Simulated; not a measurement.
# Rb2TeCl6, r2SCAN: a self-consistent calculation at fixed positions

Program: an electronic-structure code (development build), plane waves with its own PAW datasets. The cell is a known structure type with other elements put in, then strained and with its atoms displaced. It was generated, and needn't be a real material.

## Input

Lengths are in Å, energies in eV and positions fractional. Keys for the starting density, mixing and convergence are left out.

```yaml
crystal:
  lattice:
    - [0.102674, 5.105961, 5.156349]
    - [5.225437, 0.07872, 5.180303]
    - [5.335234, 5.239712, -0.031077]
  atoms:
    - { symbol: Rb, position: [0.230636, 0.278891, 0.2393] }
    - { symbol: Rb, position: [0.767493, 0.739519, 0.721108] }
    - { symbol: Te, position: [0.011346, 0.988311, 0.003968] }
    - { symbol: Cl, position: [0.728568, 0.238833, 0.242314] }
    - { symbol: Cl, position: [0.246393, 0.737868, 0.232389] }
    - { symbol: Cl, position: [0.259393, 0.759928, 0.77121] }
    - { symbol: Cl, position: [0.796033, 0.232613, 0.754973] }
    - { symbol: Cl, position: [0.251029, 0.240154, 0.772502] }
    - { symbol: Cl, position: [0.75621, 0.778646, 0.245239] }
kpoints:
  mp_grid: { grid: [3, 3, 3], shift: [0.0, 0.0, 0.0] }
magnetization:
  spin_polarized: false
scf:
  occupations: { method: cold, width: 0.0607 }
  lower_state_search: "off"
hamiltonian:
  pseudopotentials: { kind: paw }
  xc: r2scan
basis:
  ecutwfc: 500
```

## Result

- Free energy: -20064.6310 eV per cell, -2229.4034 eV per atom (its zero depends on the PAW datasets)
- Energy extrapolated to zero smearing: -20064.6310 eV per cell
- Valence electrons: 76
- k-points at the start of the run: 14
- Spin: not polarised

Electrons near each atom are the smooth valence density's integral over a sphere (radii in Å: Rb 1.40, Te 1.40, Cl 1.28). The spheres may overlap, only waves up to 11 Å⁻¹ are summed, and the values aren't ionic charges.

| Atom | Electrons |
|---|---|
| Rb 1 | 7.44 |
| Rb 2 | 7.43 |
| Te 3 | 14.07 |
| Cl 4 | 6.22 |
| Cl 5 | 6.28 |
| Cl 6 | 6.26 |
| Cl 7 | 6.28 |
| Cl 8 | 6.22 |
| Cl 9 | 6.26 |

Long-wave Fourier components of the smooth valence density, as the integral over the cell of the density times exp(-iG·r), in electrons:

| h k l | d, Å | Re | Im |
|---|---|---|---|
| 0 0 1 | 6.089 | 15.6 | -0.51 |
| 1 1 1 | 6.040 | 20.4 | -0.43 |
| 0 1 0 | 5.919 | 13.9 | 0.88 |
| 1 0 0 | 5.882 | 15.7 | -1.21 |
| 0 1 1 | 5.226 | 11.0 | 0.38 |
| 1 1 0 | 5.184 | 10.7 | 1.64 |
| 1 0 1 | 5.130 | 10.9 | -2.83 |
| 1 1 2 | 3.738 | 12.6 | -0.18 |
| 1 0 -1 | 3.682 | 11.7 | -4.26 |
| 1 2 1 | 3.678 | 12.4 | 3.17 |
| 0 1 -1 | 3.666 | 12.0 | -0.87 |
| 2 1 1 | 3.627 | 12.1 | 2.62 |
| 1 -1 0 | 3.588 | 11.7 | 1.05 |
| 0 1 2 | 3.184 | 11.2 | 0.88 |

This state isn't known to be the ground state.
